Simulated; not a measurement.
# Ir4S4, PBE with spin-orbit coupling: a self-consistent calculation at fixed positions

Program: an electronic-structure code (development build), plane waves with its own PAW datasets. The cell is a known structure type with other elements put in, at an estimated volume. It was generated, and needn't be a real material.

## Input

Lengths are in Å, energies in eV and positions fractional. Keys for the starting density, mixing and convergence are left out.

```yaml
crystal:
  lattice:
    - [3.46172345, 0.0, 0.0]
    - [-1.73086172, 2.99794272, 0.0]
    - [0.0, 0.0, 10.55840841]
  atoms:
    - { symbol: Ir, position: [0.0, 0.0, 0.0], spin: 1, spin_axis: [0.0, 0.0, 1.0] }
    - { symbol: Ir, position: [0.0, 0.0, 0.5], spin: 1, spin_axis: [0.0, 0.0, 1.0] }
    - { symbol: Ir, position: [0.0, 0.0, 0.25], spin: 1, spin_axis: [0.0, 0.0, 1.0] }
    - { symbol: Ir, position: [0.0, 0.0, 0.75], spin: 1, spin_axis: [0.0, 0.0, 1.0] }
    - { symbol: S, position: [0.3333, 0.6667, 0.125] }
    - { symbol: S, position: [0.3333, 0.6667, 0.625] }
    - { symbol: S, position: [0.6666, 0.3333, 0.375] }
    - { symbol: S, position: [0.6666, 0.3333, 0.875] }
kpoints:
  mp_grid: { grid: [6, 6, 2], shift: [0.0, 0.0, 0.5] }
magnetization:
  noncollinear: true
  spin_orbit: true
scf:
  occupations: { method: fermi_dirac, width: 0.0222 }
hamiltonian:
  pseudopotentials: { kind: paw_fr }
  xc: pbe
basis:
  ecutwfc: 420
```

## Result

- Free energy: -51473.9939 eV per cell, -6434.2492 eV per atom (its zero depends on the PAW datasets)
- Energy extrapolated to zero smearing: -51473.9896 eV per cell
- Valence electrons: 92
- k-points at the start of the run: 21
- Spin: spinor wavefunctions, with every site's spin moment under 0.01 μB

Electrons near each atom are the smooth valence density's integral over a sphere (radii in Å: Ir 1.40, S 1.32). The spheres may overlap, only waves up to 11 Å⁻¹ are summed, and the values aren't ionic charges.

| Atom | Electrons |
|---|---|
| Ir 1 | 16.47 |
| Ir 2 | 16.47 |
| Ir 3 | 16.47 |
| Ir 4 | 16.47 |
| S 5 | 5.94 |
| S 6 | 5.94 |
| S 7 | 5.94 |
| S 8 | 5.94 |

Long-wave Fourier components of the smooth valence density, as its integral over the cell times exp(-iG·r), in electrons:

| h k l | d, Å | Re | Im |
|---|---|---|---|
| 0 1 0 | 2.998 | 34.6 | 0.00 |
| 1 0 0 | 2.998 | 34.6 | 0.00 |
| 1 -1 0 | 2.998 | 34.6 | 0.00 |
| 0 0 4 | 2.640 | 27.1 | 0.00 |
| 0 1 2 | 2.607 | 6.75 | 0.00 |
| 0 1 -2 | 2.607 | -6.75 | 0.00 |
| 1 0 2 | 2.607 | -6.74 | 0.00 |
| 1 0 -2 | 2.607 | 6.74 | 0.00 |
| 1 -1 2 | 2.607 | 6.74 | 0.00 |
| 1 -1 -2 | 2.607 | -6.74 | 0.00 |
| 0 1 4 | 1.981 | 24.0 | 0.00 |
| 0 1 -4 | 1.981 | 24.0 | 0.00 |
| 1 0 4 | 1.981 | 24.0 | 0.00 |
| 1 0 -4 | 1.981 | 24.0 | 0.00 |

This state isn't known to be the ground state.
